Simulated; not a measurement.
# Cd2Pd2, ωPBEh: a self-consistent calculation at fixed positions

Program: an electronic-structure code (development build), plane waves with its own PAW datasets. The cell is strained, with displaced atoms. It was generated, and needn't be a real material.

## Input

Lengths are in Å, energies in eV and positions fractional. Keys for the starting density, mixing and convergence are left out.

```yaml
crystal:
  lattice:
    - [3.023336, -0.004184, -3.632514]
    - [0.007265, 3.053162, 0.009546]
    - [3.044394, 0.018714, 3.650073]
  atoms:
    - { symbol: Cd, position: [0.006198, 0.997946, 0.009897] }
    - { symbol: Cd, position: [0.483926, 0.003859, 0.49622] }
    - { symbol: Pd, position: [0.999607, 0.493289, 0.503269], spin: 1.0 }
    - { symbol: Pd, position: [0.493715, 0.511803, 0.006846], spin: 1.0 }
kpoints:
  mp_grid: { grid: [2, 4, 2], shift: [0, 0, 0] }
magnetization:
  spin_polarized: true
scf:
  occupations: { method: fermi_dirac }
hamiltonian:
  pseudopotentials: { kind: paw }
  xc: wpbeh
basis:
  ecutwfc: 420
```

## Result

The hybrid ran on the mesh above. Its free energy and density were then corrected to a 4×6×4 mesh, by adding the change that a PBE run showed between the two meshes.

- Free energy: -30458.7356 eV per cell, -7614.6839 eV per atom (its zero depends on the PAW datasets)
- Valence electrons: 76
- k-points at the start of the run: 12
- Spin: collinear, with every site's spin moment under 0.01 μB

Electrons near each atom are the smooth valence density's integral over a sphere (radii in Å: Cd 1.40, Pd 1.40). The spheres may overlap, only waves up to 11 Å⁻¹ are summed, and the values aren't ionic charges.

| Atom | Electrons |
|---|---|
| Cd 1 | 18.90 |
| Cd 2 | 18.90 |
| Pd 3 | 17.34 |
| Pd 4 | 17.34 |

Long-wave Fourier components of the smooth valence density, as its integral over the cell times exp(-iG·r), in electrons:

| h k l | d, Å | Re | Im |
|---|---|---|---|
| 0 0 1 | 4.675 | -0.04 | -1.78 |
| 1 0 0 | 4.648 | 0.08 | -2.89 |
| 1 0 -1 | 3.641 | 3.41 | 0.10 |
| 0 1 0 | 3.053 | 3.57 | 0.23 |
| 1 0 1 | 3.034 | 3.35 | 0.57 |
| 0 1 1 | 2.565 | 0.05 | 0.82 |
| 1 -1 0 | 2.552 | 0.02 | -0.56 |
| 1 1 0 | 2.551 | 0.04 | -2.02 |
| 0 1 -1 | 2.547 | -0.04 | 2.41 |
| 1 -1 -1 | 2.347 | 40.2 | 2.48 |
| 0 0 2 | 2.337 | 40.1 | -2.00 |
| 1 1 -1 | 2.332 | 40.1 | 1.65 |
| 2 0 0 | 2.324 | 39.7 | 2.10 |
| 1 0 -2 | 2.258 | 0.04 | -0.39 |

This state isn't known to be the ground state.
